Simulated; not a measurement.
# Pa2, r2SCAN: a self-consistent calculation at fixed positions

Program: an electronic-structure code (development build), plane waves with its own PAW datasets. The cell is disordered. It was generated, and needn't be a real material.

## Input

Lengths are in Å, energies in eV and positions fractional. Keys for the starting density, mixing and convergence are left out.

```yaml
crystal:
  lattice:
    - [3.617993, -0.719581, -0.042614]
    - [-0.389867, 3.561073, 0.32967]
    - [-0.294548, -0.088062, 4.444983]
  atoms:
    - { symbol: Pa, position: [0.149321, 0.556471, 0.564368] }
    - { symbol: Pa, position: [0.749516, 0.944695, 0.054327] }
kpoints:
  mp_grid: { grid: [5, 5, 4], shift: [0.5, 0.0, 0.0] }
magnetization:
  spin_polarized: false
scf:
  occupations: { method: gaussian, width: 0.0279 }
  lower_state_search: "off"
hamiltonian:
  pseudopotentials: { kind: paw }
  xc: r2scan
basis:
  ecutwfc: 500
```

## Result

- Free energy: -27314.2817 eV per cell, -13657.1408 eV per atom (its zero depends on the PAW datasets)
- Energy extrapolated to zero smearing: -27314.2809 eV per cell
- Valence electrons: 26
- k-points at the start of the run: 51
- Spin: not polarised

Electrons near each atom are the smooth valence density's integral over a sphere (radii in Å: Pa 1.40). The spheres may overlap, only waves up to 11 Å⁻¹ are summed, and the values aren't ionic charges.

| Atom | Electrons |
|---|---|
| Pa 1 | 9.88 |
| Pa 2 | 9.88 |

Long-wave Fourier components of the smooth valence density, as its integral over the cell times exp(-iG·r), in electrons:

| h k l | d, Å | Re | Im |
|---|---|---|---|
| 0 0 1 | 4.436 | 0.19 | 0.49 |
| 1 0 0 | 3.514 | 3.53 | 1.16 |
| 0 1 0 | 3.425 | 0.01 | 3.98 |
| 1 -1 0 | 2.924 | -2.18 | 6.54 |
| 1 0 -1 | 2.826 | -4.86 | 5.89 |
| 0 1 1 | 2.793 | 6.87 | -2.72 |
| 1 0 1 | 2.688 | 0.38 | 6.97 |
| 0 1 -1 | 2.635 | 6.18 | 2.39 |
| 1 -1 -1 | 2.554 | 3.25 | 2.71 |
| 1 -1 1 | 2.342 | 3.03 | -0.16 |
| 0 0 2 | 2.218 | 3.20 | -2.96 |
| 1 1 0 | 2.154 | -1.26 | 3.87 |
| 1 1 1 | 1.943 | -0.13 | 0.01 |
| 1 1 -1 | 1.933 | -0.07 | -0.05 |

This state isn't known to be the ground state.
